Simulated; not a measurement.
# SnHoRe, PBE: a self-consistent calculation at fixed positions

Program: an electronic-structure code (development build), plane waves with its own PAW datasets. The cell is a known structure type with other elements put in, then strained and with its atoms displaced. It was generated, and needn't be a real material.

## Input

Lengths are in Å, energies in eV and positions fractional. Keys for the starting density, mixing and convergence are left out.

```yaml
crystal:
  lattice:
    - [0.032689, 3.298651, 3.305417]
    - [3.297529, 0.034686, 3.303419]
    - [3.304521, 3.303646, 0.027694]
  atoms:
    - { symbol: Sn, position: [0.975069, 0.999348, 0.047366] }
    - { symbol: Ho, position: [0.498877, 0.477841, 0.505457] }
    - { symbol: Re, position: [0.218162, 0.232773, 0.296856] }
kpoints:
  mp_grid: { grid: [5, 5, 5], shift: [0.0, 0.0, 0.0] }
magnetization:
  spin_polarized: true
scf:
  occupations: { method: fermi_dirac }
hamiltonian:
  pseudopotentials: { kind: paw }
  xc: pbe
basis:
  ecutwfc: 420
```

## Result

- Free energy: -28210.4848 eV per cell, -9403.4949 eV per atom (its zero depends on the PAW datasets)
- Energy extrapolated to zero smearing: -28210.4297 eV per cell
- Valence electrons: 50
- k-points at the start of the run: 63
- Spin: collinear
- Total spin moment of the cell: about 4.1 μB

Electrons near each atom are the smooth valence density's integral over a sphere (radii in Å: Sn 1.40, Ho 1.40, Re 1.40). The spheres may overlap, only waves up to 11 Å⁻¹ are summed, and the values aren't ionic charges. The spin moments are the program's own, from other spheres that don't overlap.

| Atom | Electrons | Spin moment, μB |
|---|---|---|
| Sn 1 | 12.38 | -0.02 |
| Ho 2 | 19.06 | 3.74 |
| Re 3 | 13.73 | 0.24 |

Long-wave Fourier components of the smooth valence density, as its integral over the cell times exp(-iG·r), in electrons:

| h k l | d, Å | Re | Im |
|---|---|---|---|
| 1 1 1 | 3.831 | -5.93 | 7.21 |
| 0 0 1 | 3.789 | -9.17 | -12.1 |
| 1 0 0 | 3.781 | -3.84 | -8.57 |
| 0 1 0 | 3.778 | -4.52 | -12.2 |
| 1 1 0 | 3.290 | 14.2 | 0.72 |
| 0 1 1 | 3.284 | 13.7 | 0.64 |
| 1 0 1 | 3.284 | 13.9 | -0.77 |
| 1 1 2 | 2.336 | 22.4 | -3.44 |
| 2 1 1 | 2.335 | 23.0 | 2.68 |
| 1 2 1 | 2.334 | 22.8 | 2.62 |
| 1 0 -1 | 2.316 | 21.7 | 5.97 |
| 0 1 -1 | 2.314 | 22.1 | 6.04 |
| 1 -1 0 | 2.308 | 22.7 | 0.05 |
| 2 2 1 | 1.995 | -2.38 | -6.50 |

This state isn't known to be the ground state. An open f shell has many self-consistent states, and a run often ends in a higher one.
